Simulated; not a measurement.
# NaCd4P3, PBE: a self-consistent calculation at fixed positions

Program: an electronic-structure code (development build), plane waves with its own PAW datasets. The cell is a known structure type with other elements put in, at an estimated volume. It was generated, and needn't be a real material.

## Input

Lengths are in Å, energies in eV and positions fractional. Keys for the starting density, mixing and convergence are left out.

```yaml
crystal:
  lattice:
    - [2.151603, 3.726679, 0.0]
    - [-2.151603, 3.726679, 0.0]
    - [0.0, -2.484453, 10.84544]
  atoms:
    - { symbol: Na, position: [0.5, 0.5, 0.5] }
    - { symbol: Cd, position: [0.09568, 0.09568, 0.28704] }
    - { symbol: Cd, position: [0.90432, 0.90432, 0.71296] }
    - { symbol: Cd, position: [0.29908, 0.29908, 0.89724] }
    - { symbol: Cd, position: [0.70092, 0.70092, 0.10276] }
    - { symbol: P, position: [0.22053, 0.22053, 0.66159] }
    - { symbol: P, position: [0.77947, 0.77947, 0.33841] }
    - { symbol: P, position: [0.0, 0.0, 0.0] }
kpoints:
  mp_grid: { grid: [5, 5, 2], shift: [0.0, 0.0, 0.5] }
magnetization:
  spin_polarized: false
scf:
  occupations: { method: fermi_dirac }
  lower_state_search: "off"
hamiltonian:
  pseudopotentials: { kind: paw }
  xc: pbe
basis:
  ecutwfc: 420
```

## Result

- Free energy: -36772.5237 eV per cell, -4596.5655 eV per atom (its zero depends on the PAW datasets)
- Energy extrapolated to zero smearing: -36772.5161 eV per cell
- Valence electrons: 104
- k-points at the start of the run: 15
- Spin: not polarised

Electrons near each atom are the smooth valence density's integral over a sphere (radii in Å: Na 1.40, Cd 1.40, P 1.39). The spheres may overlap, only waves up to 11 Å⁻¹ are summed, and the values aren't ionic charges.

| Atom | Electrons |
|---|---|
| Na 1 | 8.26 |
| Cd 2 | 18.83 |
| Cd 3 | 18.83 |
| Cd 4 | 18.76 |
| Cd 5 | 18.76 |
| P 6 | 4.57 |
| P 7 | 4.57 |
| P 8 | 4.48 |

Long-wave Fourier components of the smooth valence density, as its integral over the cell times exp(-iG·r), in electrons:

| h k l | d, Å | Re | Im |
|---|---|---|---|
| 0 0 1 | 10.845 | 12.9 | 0.00 |
| 0 0 2 | 5.423 | -13.2 | 0.00 |
| 0 1 0 | 3.703 | 12.3 | 0.00 |
| 1 0 0 | 3.703 | 12.3 | 0.00 |
| 1 1 -1 | 3.703 | 12.3 | 0.00 |
| 0 1 -1 | 3.633 | -8.80 | 0.00 |
| 1 0 -1 | 3.633 | -8.80 | 0.00 |
| 1 1 0 | 3.633 | -8.80 | 0.00 |
| 0 0 3 | 3.615 | 9.06 | 0.00 |
| 0 1 1 | 3.388 | 0.81 | 0.00 |
| 1 0 1 | 3.388 | 0.81 | 0.00 |
| 1 1 -2 | 3.388 | 0.81 | 0.00 |
| 0 1 -2 | 3.234 | -57.4 | 0.00 |
| 1 0 -2 | 3.234 | -57.4 | 0.00 |

This state isn't known to be the ground state.
